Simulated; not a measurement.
# Fe19ZnGd4, r2SCAN +U: a self-consistent calculation at fixed positions

Program: an electronic-structure code (development build), plane waves with its own PAW datasets. The cell is a crystal's, with a point defect. It was generated, and needn't be a real material.

## Input

Lengths are in Å, energies in eV and positions fractional. Keys for the starting density, mixing and convergence are left out.

```yaml
crystal:
  lattice:
    - [7.690669, 4.481757, 0.048152]
    - [-2.512344, 4.393054, 0.159715]
    - [-0.093196, 0.254316, 8.392303]
  atoms:
    - { symbol: Fe, position: [0.242489, 0.755876, 0.242936] }
    - { symbol: Fe, position: [0.251085, 0.754607, 0.759718] }
    - { symbol: Fe, position: [0.743936, 0.255276, 0.247212] }
    - { symbol: Fe, position: [0.753227, 0.246192, 0.754155] }
    - { symbol: Fe, position: [0.251081, 0.248809, 0.262616] }
    - { symbol: Fe, position: [0.246771, 0.250171, 0.761078] }
    - { symbol: Fe, position: [0.750913, 0.755544, 0.24984] }
    - { symbol: Zn, position: [0.754021, 0.751877, 0.747355] }
    - { symbol: Fe, position: [0.992767, 0.49416, 0.252231] }
    - { symbol: Fe, position: [0.004659, 0.501792, 0.756309] }
    - { symbol: Fe, position: [0.51056, 0.981859, 0.254265] }
    - { symbol: Fe, position: [0.507937, 0.001379, 0.746711] }
    - { symbol: Fe, position: [0.163958, 0.516873, 0.005197] }
    - { symbol: Fe, position: [0.1667, 0.496186, 0.505849] }
    - { symbol: Fe, position: [0.66173, 0.001599, 0.99408] }
    - { symbol: Fe, position: [0.665588, 0.998953, 0.50121] }
    - { symbol: Fe, position: [0.337562, 0.995235, 0.000427] }
    - { symbol: Fe, position: [0.342219, 0.997939, 0.496181] }
    - { symbol: Fe, position: [0.83139, 0.504337, 0.002384] }
    - { symbol: Fe, position: [0.837106, 0.501824, 0.492627] }
    - { symbol: Gd, position: [0.006487, 0.014817, 0.994661] }
    - { symbol: Gd, position: [0.996089, 0.993529, 0.498878] }
    - { symbol: Gd, position: [0.505442, 0.496512, 0.005933] }
    - { symbol: Gd, position: [0.485101, 0.505966, 0.502575] }
kpoints:
  mp_grid: { grid: [2, 4, 2], shift: [0.0, 0.5, 0.0] }
magnetization:
  spin_polarized: false
scf:
  occupations: { method: fermi_dirac, width: 0.0265 }
hamiltonian:
  pseudopotentials: { kind: paw }
  xc: r2scan
  hubbard:
    projectors: all-electron-ortho-atomic
    sites:
      - { species: Fe, l: d, u_eff: 4.84 }
      - { species: Gd, l: f, u_eff: 7.17 }
basis:
  ecutwfc: 500
```

## Result

- Free energy: -125807.1219 eV per cell, -5241.9634 eV per atom (its zero depends on the PAW datasets)
- Energy extrapolated to zero smearing: -125807.1152 eV per cell
- Valence electrons: 388
- k-points at the start of the run: 8
- Spin: not polarised

Electrons near each atom are the smooth valence density's integral over a sphere (radii in Å: Fe 1.40, Zn 1.40, Gd 1.40). The spheres may overlap, only waves up to 11 Å⁻¹ are summed, and the values aren't ionic charges.

| Atom | Electrons |
|---|---|
| Fe 1 | 15.66 |
| Fe 2 | 15.70 |
| Fe 3 | 15.70 |
| Fe 4 | 15.73 |
| Fe 5 | 15.66 |
| Fe 6 | 15.66 |
| Fe 7 | 15.78 |
| Zn 8 | 11.64 |
| Fe 9 | 15.71 |
| Fe 10 | 15.73 |
| Fe 11 | 15.72 |
| Fe 12 | 15.73 |
| Fe 13 | 15.71 |
| Fe 14 | 15.70 |
| Fe 15 | 15.70 |
| Fe 16 | 15.72 |
| Fe 17 | 15.73 |
| Fe 18 | 15.68 |
| Fe 19 | 15.72 |
| Fe 20 | 15.65 |
| Gd 21 | 16.05 |
| Gd 22 | 16.04 |
| Gd 23 | 16.04 |
| Gd 24 | 16.05 |

Eigenvalues of the Hubbard occupation matrices (for one spin):

- Fe 1 3d: 0.14 0.34 0.94 0.95 0.97
- Fe 2 3d: 0.13 0.43 0.91 0.95 0.96
- Fe 3 3d: 0.15 0.34 0.94 0.96 0.97
- Fe 4 3d: 0.10 0.54 0.90 0.95 0.95
- Fe 5 3d: 0.18 0.34 0.93 0.95 0.96
- Fe 6 3d: 0.08 0.43 0.95 0.95 0.96
- Fe 7 3d: 0.23 0.32 0.93 0.95 0.96
- Fe 9 3d: 0.09 0.43 0.94 0.95 0.96
- Fe 10 3d: 0.09 0.51 0.92 0.95 0.96
- Fe 11 3d: 0.09 0.44 0.94 0.95 0.96
- Fe 12 3d: 0.10 0.50 0.92 0.95 0.96
- Fe 13 3d: 0.09 0.50 0.92 0.94 0.96
- Fe 14 3d: 0.07 0.59 0.91 0.93 0.95
- Fe 15 3d: 0.12 0.44 0.93 0.95 0.96
- Fe 16 3d: 0.07 0.56 0.91 0.94 0.95
- Fe 17 3d: 0.07 0.60 0.91 0.92 0.94
- Fe 18 3d: 0.09 0.49 0.92 0.94 0.95
- Fe 19 3d: 0.07 0.56 0.92 0.94 0.95
- Fe 20 3d: 0.10 0.46 0.93 0.95 0.96
- Gd 21 4f: 0.00 0.00 0.00 0.98 0.98 0.99 0.99
- Gd 22 4f: 0.00 0.00 0.00 0.98 0.98 0.99 0.99
- Gd 23 4f: 0.00 0.00 0.00 0.98 0.98 0.99 0.99
- Gd 24 4f: 0.00 0.00 0.00 0.98 0.98 0.99 0.99

Long-wave Fourier components of the smooth valence density, as the integral over the cell of the density times exp(-iG·r), in electrons:

| h k l | d, Å | Re | Im |
|---|---|---|---|
| 1 0 0 | 8.901 | -0.18 | -2.73 |
| 0 0 1 | 8.379 | 1.61 | -4.40 |
| 1 0 1 | 6.133 | 6.00 | 0.76 |
| 1 0 -1 | 6.069 | -4.23 | -0.85 |
| 0 1 0 | 5.053 | 1.44 | -0.83 |
| 0 1 1 | 4.453 | 3.72 | 2.07 |
| 2 0 0 | 4.450 | -47.0 | -2.38 |
| 1 1 0 | 4.409 | -51.0 | 0.45 |
| 1 -1 0 | 4.380 | -60.0 | 2.85 |
| 0 1 -1 | 4.211 | -5.62 | -1.78 |
| 0 0 2 | 4.190 | 4.05 | 5.88 |
| 1 1 1 | 4.003 | 0.94 | 0.06 |
| 1 -1 -1 | 3.963 | -0.79 | -0.08 |
| 2 0 1 | 3.948 | -1.86 | -2.86 |

A later search on this cell and these settings reached a lower state, so the state above isn't the ground state. Spin polarisation was switched off, and a magnetic state may lie much lower.
